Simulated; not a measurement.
# Sn2O6Na4, revPBE: a self-consistent calculation at fixed positions

Program: an electronic-structure code (development build), plane waves with its own PAW datasets. The cell is a known structure type with other elements put in, at an estimated volume. It was generated, and needn't be a real material.

## Input

Lengths are in Å, energies in eV and positions fractional. Keys for the starting density, mixing and convergence are left out.

```yaml
crystal:
  lattice:
    - [0.0, 6.329314, 0.0]
    - [5.482952, -3.164657, 0.0]
    - [0.0, 0.0, -5.057143]
  atoms:
    - { symbol: Sn, position: [0.166, 0.0, 0.437] }
    - { symbol: Sn, position: [0.834, 0.0, 0.937] }
    - { symbol: O, position: [0.416, 0.26, 0.5] }
    - { symbol: O, position: [0.584, 0.74, 0.0] }
    - { symbol: O, position: [0.156, 0.74, 0.5] }
    - { symbol: O, position: [0.844, 0.26, 0.0] }
    - { symbol: Na, position: [0.505, 0.332, 0.0] }
    - { symbol: Na, position: [0.495, 0.668, 0.5] }
    - { symbol: Na, position: [0.173, 0.668, 0.0] }
    - { symbol: Na, position: [0.827, 0.332, 0.5] }
    - { symbol: O, position: [0.077, 0.0, 0.105] }
    - { symbol: O, position: [0.923, 0.0, 0.605] }
kpoints:
  mp_grid: { grid: [4, 4, 4], shift: [0.0, 0.0, 0.0] }
magnetization:
  spin_polarized: false
scf:
  occupations: { method: fermi_dirac }
  lower_state_search: "off"
hamiltonian:
  pseudopotentials: { kind: paw }
  xc: revpbe
basis:
  ecutwfc: 420
```

## Result

- Free energy: -21418.6490 eV per cell, -1784.8874 eV per atom (its zero depends on the PAW datasets)
- Energy extrapolated to zero smearing: -21418.6490 eV per cell
- Valence electrons: 100
- k-points at the start of the run: 21
- Spin: not polarised

Electrons near each atom are the smooth valence density's integral over a sphere (radii in Å: Sn 1.40, O 0.95, Na 1.40). The spheres may overlap, only waves up to 11 Å⁻¹ are summed, and the values aren't ionic charges.

| Atom | Electrons |
|---|---|
| Sn 1 | 15.46 |
| Sn 2 | 15.46 |
| O 3 | 5.96 |
| O 4 | 5.96 |
| O 5 | 5.96 |
| O 6 | 5.96 |
| Na 7 | 8.32 |
| Na 8 | 8.32 |
| Na 9 | 8.32 |
| Na 10 | 8.32 |
| O 11 | 6.08 |
| O 12 | 6.08 |

Long-wave Fourier components of the smooth valence density, as the integral over the cell of the density times exp(-iG·r), in electrons:

| h k l | d, Å | Re | Im |
|---|---|---|---|
| 0 1 0 | 5.483 | 16.8 | 0.00 |
| 1 0 0 | 5.482 | 9.44 | 0.00 |
| 1 -1 0 | 5.482 | 9.44 | 0.00 |
| 1 0 1 | 3.717 | -9.20 | 12.8 |
| 1 0 -1 | 3.717 | 9.20 | 12.8 |
| 1 -1 1 | 3.717 | -9.20 | 12.8 |
| 1 -1 -1 | 3.717 | 9.20 | 12.8 |
| 1 1 0 | 3.165 | 34.9 | 0.00 |
| 1 -2 0 | 3.165 | 34.9 | 0.00 |
| 2 -1 0 | 3.165 | -32.2 | 0.00 |
| 0 2 0 | 2.741 | -7.02 | 0.00 |
| 2 0 0 | 2.741 | 4.15 | 0.00 |
| 2 -2 0 | 2.741 | 4.15 | 0.00 |
| 1 1 1 | 2.683 | -7.33 | 17.2 |

This state isn't known to be the ground state.
